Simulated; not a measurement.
# Cs2Ir2Cl6, r2SCANh: a self-consistent calculation at fixed positions

Program: an electronic-structure code (development build), plane waves with its own PAW datasets. The cell is a known structure type with other elements put in, then strained and with its atoms displaced. It was generated, and needn't be a real material.

## Input

Lengths are in Å, energies in eV and positions fractional. Keys for the starting density, mixing and convergence are left out.

```yaml
crystal:
  lattice:
    - [7.415774, -0.154753, -0.234228]
    - [-3.841908, 6.444904, 0.094458]
    - [-0.195493, -0.021835, 6.011637]
  atoms:
    - { symbol: Cs, position: [0.327179, 0.634961, 0.74784] }
    - { symbol: Cs, position: [0.637603, 0.338825, 0.266403] }
    - { symbol: Ir, position: [0.981003, 0.983763, 0.996943] }
    - { symbol: Ir, position: [0.014546, 0.99411, 0.527935] }
    - { symbol: Cl, position: [0.150183, 0.333527, 0.256185] }
    - { symbol: Cl, position: [0.842975, 0.139577, 0.764745] }
    - { symbol: Cl, position: [0.702502, 0.848521, 0.233009] }
    - { symbol: Cl, position: [0.842152, 0.706147, 0.738058] }
    - { symbol: Cl, position: [0.132978, 0.840073, 0.2455] }
    - { symbol: Cl, position: [0.302974, 0.141333, 0.737759] }
kpoints:
  mp_grid: { grid: [2, 2, 2], shift: [0, 0, 0] }
magnetization:
  spin_polarized: false
scf:
  occupations: { method: fermi_dirac, width: 0.0672 }
hamiltonian:
  pseudopotentials: { kind: paw }
  xc: r2scanh
total_charge: -1
basis:
  ecutwfc: 500
```

## Result

The hybrid ran on the mesh above. Its free energy and density were then corrected to a 3×3×3 mesh, by adding the change that an r2SCAN run showed between the two meshes.

- Free energy: -41768.3053 eV per cell, -4176.8305 eV per atom (its zero depends on the PAW datasets)
- Valence electrons: 95
- k-points at the start of the run: 8
- Spin: not polarised

Electrons near each atom are the smooth valence density's integral over a sphere (radii in Å: Cs 1.40, Ir 1.40, Cl 1.28). The spheres may overlap, only waves up to 11 Å⁻¹ are summed, and the values aren't ionic charges.

| Atom | Electrons |
|---|---|
| Cs 1 | 6.70 |
| Cs 2 | 6.69 |
| Ir 3 | 16.16 |
| Ir 4 | 16.26 |
| Cl 5 | 6.25 |
| Cl 6 | 6.37 |
| Cl 7 | 6.37 |
| Cl 8 | 6.50 |
| Cl 9 | 6.35 |
| Cl 10 | 6.50 |

Long-wave Fourier components of the smooth valence density, as its integral over the cell times exp(-iG·r), in electrons:

| h k l | d, Å | Re | Im |
|---|---|---|---|
| 1 -1 0 | 6.518 | 35.5 | -1.12 |
| 0 1 0 | 6.363 | 31.5 | 2.66 |
| 1 0 0 | 6.282 | 32.6 | 0.31 |
| 0 0 1 | 6.002 | -0.31 | 2.79 |
| 1 -1 -1 | 4.534 | 2.44 | 0.55 |
| 1 0 -1 | 4.474 | -1.26 | 0.99 |
| 0 1 -1 | 4.386 | 2.39 | -2.29 |
| 0 1 1 | 4.346 | -0.12 | 5.40 |
| 1 -1 1 | 4.305 | -2.06 | 6.44 |
| 1 0 1 | 4.217 | 2.08 | 5.72 |
| 1 -2 0 | 3.749 | 23.5 | -6.16 |
| 2 -1 0 | 3.700 | 23.1 | 1.52 |
| 1 1 0 | 3.615 | 22.6 | 5.43 |
| 2 -2 0 | 3.259 | 3.06 | -3.55 |

This state isn't known to be the ground state.
